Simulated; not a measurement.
# TiMn3N, PBE: a self-consistent calculation at fixed positions

Program: an electronic-structure code (development build), plane waves with its own PAW datasets. The cell is a known structure type with other elements put in, then strained and with its atoms displaced. It was generated, and needn't be a real material.

## Input

Lengths are in Å, energies in eV and positions fractional. Keys for the starting density, mixing and convergence are left out.

```yaml
crystal:
  lattice:
    - [3.911253, 0.043103, 0.070767]
    - [0.043103, 3.931304, -0.047962]
    - [0.070767, -0.047962, 3.91292]
  atoms:
    - { symbol: Ti, position: [0.961867, 0.946221, 0.017692], spin: 1, spin_axis: [0.38171, 0.82961, -0.40748] }
    - { symbol: Mn, position: [0.966102, 0.547812, 0.538432], spin: 4.5, spin_axis: [-0.06307, -0.30126, 0.95145] }
    - { symbol: Mn, position: [0.473276, 0.026049, 0.516944], spin: 4.5, spin_axis: [-0.92509, -0.09162, -0.36854] }
    - { symbol: Mn, position: [0.525967, 0.475413, 0.999195], spin: 4.5, spin_axis: [0.07201, 0.94276, 0.32561] }
    - { symbol: "N", position: [0.480575, 0.493794, 0.55793] }
kpoints:
  mp_grid: { grid: [5, 5, 5], shift: [0.0, 0.5, 0.0] }
magnetization:
  noncollinear: true
  spin_orbit: false
scf:
  occupations: { method: fermi_dirac, width: 0.0258 }
hamiltonian:
  pseudopotentials: { kind: paw }
  xc: pbe
basis:
  ecutwfc: 420
```

## Result

- Free energy: -14580.8348 eV per cell, -2916.1670 eV per atom (its zero depends on the PAW datasets)
- Energy extrapolated to zero smearing: -14580.8301 eV per cell
- Valence electrons: 62
- k-points at the start of the run: 125
- Spin: spinor wavefunctions
- Total spin moment of the cell: about (-1.6, 0.7, 1.2) μB

Electrons near each atom are the smooth valence density's integral over a sphere (radii in Å: Ti 1.40, Mn 1.40, N 1.02). The spheres may overlap, only waves up to 11 Å⁻¹ are summed, and the values aren't ionic charges. The spin moments are the program's own, under a smooth weight round each atom that overlaps its neighbours', so an atom can show some of a neighbour's spin and they needn't add up to the total.

| Atom | Electrons | Spin moment (x, y, z), μB |
|---|---|---|
| Ti 1 | 11.04 | 0.22, -0.11, -0.21 |
| Mn 2 | 15.13 | -0.26, -0.16, 1.04 |
| Mn 3 | 15.06 | -1.57, -0.24, -0.35 |
| Mn 4 | 15.29 | 0.02, 1.19, 0.71 |
| N 5 | 5.22 | -0.11, 0.07, 0.10 |

Long-wave Fourier components of the smooth valence density, as its integral over the cell times exp(-iG·r), in electrons:

| h k l | d, Å | Re | Im |
|---|---|---|---|
| 0 1 0 | 3.930 | -7.04 | 2.53 |
| 0 0 1 | 3.910 | -6.43 | 4.63 |
| 1 0 0 | 3.909 | -7.19 | 4.14 |
| 1 0 1 | 2.816 | -0.05 | 2.62 |
| 0 1 -1 | 2.807 | -0.84 | 2.77 |
| 1 1 0 | 2.803 | -1.16 | 5.07 |
| 1 -1 0 | 2.740 | 1.23 | -11.6 |
| 0 1 1 | 2.738 | -1.33 | -3.50 |
| 1 0 -1 | 2.715 | -0.08 | 3.75 |
| 1 -1 1 | 2.291 | 27.6 | 1.16 |
| 1 1 1 | 2.287 | 27.4 | -0.59 |
| 1 1 -1 | 2.269 | 27.2 | 4.34 |
| 1 -1 -1 | 2.200 | 24.3 | 5.49 |
| 0 2 0 | 1.965 | 25.6 | -1.21 |

This state isn't known to be the ground state.
